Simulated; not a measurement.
# Ni2Be2O6, a composed functional: a self-consistent calculation at fixed positions

Program: an electronic-structure code (development build), plane waves with its own PAW datasets. The cell is a known structure type with other elements put in, then strained and with its atoms displaced. It was generated, and needn't be a real material.

## Input

Lengths are in Å, energies in eV and positions fractional. Keys for the starting density, mixing and convergence are left out.

```yaml
crystal:
  lattice:
    - [2.279452, 4.044438, 0.121345]
    - [-2.459718, 4.148514, 0.025168]
    - [-2.296963, 1.507823, 5.128642]
  atoms:
    - { symbol: Ni, position: [0.001732, 0.010936, 0.999967] }
    - { symbol: Ni, position: [0.504725, 0.995979, 0.500952] }
    - { symbol: Be, position: [0.260748, 0.506851, 0.732681] }
    - { symbol: Be, position: [0.75036, 0.510308, 0.238646] }
    - { symbol: O, position: [0.554957, 0.198266, 0.761224] }
    - { symbol: O, position: [0.256284, 0.754668, 0.757996] }
    - { symbol: O, position: [0.973715, 0.501606, 0.747864] }
    - { symbol: O, position: [0.456724, 0.7928, 0.232025] }
    - { symbol: O, position: [0.759593, 0.230571, 0.244903] }
    - { symbol: O, position: [0.024365, 0.502948, 0.25483] }
kpoints:
  mp_grid: { grid: [5, 5, 4], shift: [0.0, 0.0, 0.0] }
magnetization:
  spin_polarized: false
scf:
  occupations: { method: fermi_dirac }
  lower_state_search: "off"
hamiltonian:
  pseudopotentials: { kind: paw }
  xc: { exchange: r2scan, correlation: pbesol }
basis:
  ecutwfc: 500
```

## Result

- Free energy: -15296.1004 eV per cell, -1529.6100 eV per atom (its zero depends on the PAW datasets)
- Energy extrapolated to zero smearing: -15296.0106 eV per cell
- Valence electrons: 76
- k-points at the start of the run: 51
- Spin: not polarised

Electrons near each atom are the smooth valence density's integral over a sphere (radii in Å: Ni 1.38, Be 1.31, O 0.95). The spheres may overlap, only waves up to 11 Å⁻¹ are summed, and the values aren't ionic charges.

| Atom | Electrons |
|---|---|
| Ni 1 | 17.20 |
| Ni 2 | 17.02 |
| Be 3 | 8.17 |
| Be 4 | 8.47 |
| O 5 | 5.68 |
| O 6 | 5.76 |
| O 7 | 5.69 |
| O 8 | 5.69 |
| O 9 | 5.73 |
| O 10 | 5.74 |

Long-wave Fourier components of the smooth valence density, as its integral over the cell times exp(-iG·r), in electrons:

| h k l | d, Å | Re | Im |
|---|---|---|---|
| 0 0 1 | 5.147 | 1.18 | 0.10 |
| 0 1 1 | 4.016 | 0.09 | -1.17 |
| 1 0 0 | 3.941 | 0.41 | 0.69 |
| 1 1 0 | 3.920 | 0.21 | -1.07 |
| 0 1 0 | 3.703 | 20.9 | -0.28 |
| 1 1 1 | 3.671 | 20.2 | -1.42 |
| 1 0 -1 | 3.490 | 20.5 | 0.00 |
| 1 0 1 | 2.861 | 30.8 | -1.05 |
| 0 1 2 | 2.811 | 33.1 | -1.00 |
| 1 1 -1 | 2.758 | 33.5 | -1.42 |
| 0 0 2 | 2.573 | 0.12 | -0.35 |
| 1 1 2 | 2.510 | -1.68 | -0.85 |
| 0 1 -1 | 2.505 | 0.66 | -0.87 |
| 1 2 1 | 2.411 | 14.0 | -1.93 |

This state isn't known to be the ground state.
